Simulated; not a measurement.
# Ta2Se4Sn2, B3LYP: a self-consistent calculation at fixed positions

Program: an electronic-structure code (development build), plane waves with its own PAW datasets. The cell is a known structure type with other elements put in, at an estimated volume. It was generated, and needn't be a real material.

## Input

Lengths are in Å, energies in eV and positions fractional. Keys for the starting density, mixing and convergence are left out.

```yaml
crystal:
  lattice:
    - [1.710061, 2.961909, 0.0]
    - [-1.710061, 2.961909, 0.0]
    - [0.0, 0.0, 18.037974]
  atoms:
    - { symbol: Ta, position: [0.3333, 0.3334, 0.25] }
    - { symbol: Ta, position: [0.6666, 0.6667, 0.75] }
    - { symbol: Se, position: [0.0, 0.0, 0.1606] }
    - { symbol: Se, position: [0.0, 0.0, 0.6606] }
    - { symbol: Se, position: [0.0, 0.0, 0.3394] }
    - { symbol: Se, position: [0.0, 0.0, 0.8394] }
    - { symbol: Sn, position: [0.0, 0.0, 0.0] }
    - { symbol: Sn, position: [0.0, 0.0, 0.5] }
kpoints:
  mp_grid: { grid: [4, 4, 1], shift: [0, 0, 0] }
magnetization:
  spin_polarized: false
scf:
  occupations: { method: methfessel_paxton, width: 0.1574 }
hamiltonian:
  pseudopotentials: { kind: paw }
  xc: b3lyp
basis:
  ecutwfc: 420
```

## Result

The hybrid ran on the mesh above. Its free energy and density were then corrected to a 6×6×1 mesh, by adding the change that a BLYP run showed between the two meshes.

- Free energy: -53887.7948 eV per cell, -6735.9744 eV per atom (its zero depends on the PAW datasets)
- Valence electrons: 118
- k-points at the start of the run: 7
- Spin: not polarised

Electrons near each atom are the smooth valence density's integral over a sphere (radii in Å: Ta 1.40, Se 1.40, Sn 1.40). The spheres may overlap, only waves up to 11 Å⁻¹ are summed, and the values aren't ionic charges.

| Atom | Electrons |
|---|---|
| Ta 1 | 11.40 |
| Ta 2 | 11.40 |
| Se 3 | 15.34 |
| Se 4 | 15.34 |
| Se 5 | 15.34 |
| Se 6 | 15.34 |
| Sn 7 | 12.06 |
| Sn 8 | 12.06 |

Long-wave Fourier components of the smooth valence density, as the integral over the cell of the density times exp(-iG·r), in electrons:

| h k l | d, Å | Re | Im |
|---|---|---|---|
| 0 0 2 | 9.019 | -24.3 | 0.00 |
| 0 0 4 | 4.510 | 6.64 | 0.00 |
| 0 0 6 | 3.006 | 46.1 | 0.00 |
| 0 1 0 | 2.962 | 52.8 | 0.00 |
| 1 0 0 | 2.962 | 52.8 | 0.00 |
| 1 1 0 | 2.962 | 52.9 | 0.00 |
| 0 1 1 | 2.923 | -11.0 | 0.00 |
| 0 1 -1 | 2.923 | 11.0 | 0.00 |
| 1 0 1 | 2.923 | -11.0 | 0.00 |
| 1 0 -1 | 2.923 | 11.0 | 0.00 |
| 1 1 1 | 2.923 | 11.0 | 0.00 |
| 1 1 -1 | 2.923 | -11.0 | 0.00 |
| 0 1 2 | 2.814 | 3.26 | 0.00 |
| 0 1 -2 | 2.814 | 3.26 | 0.00 |

This state isn't known to be the ground state.
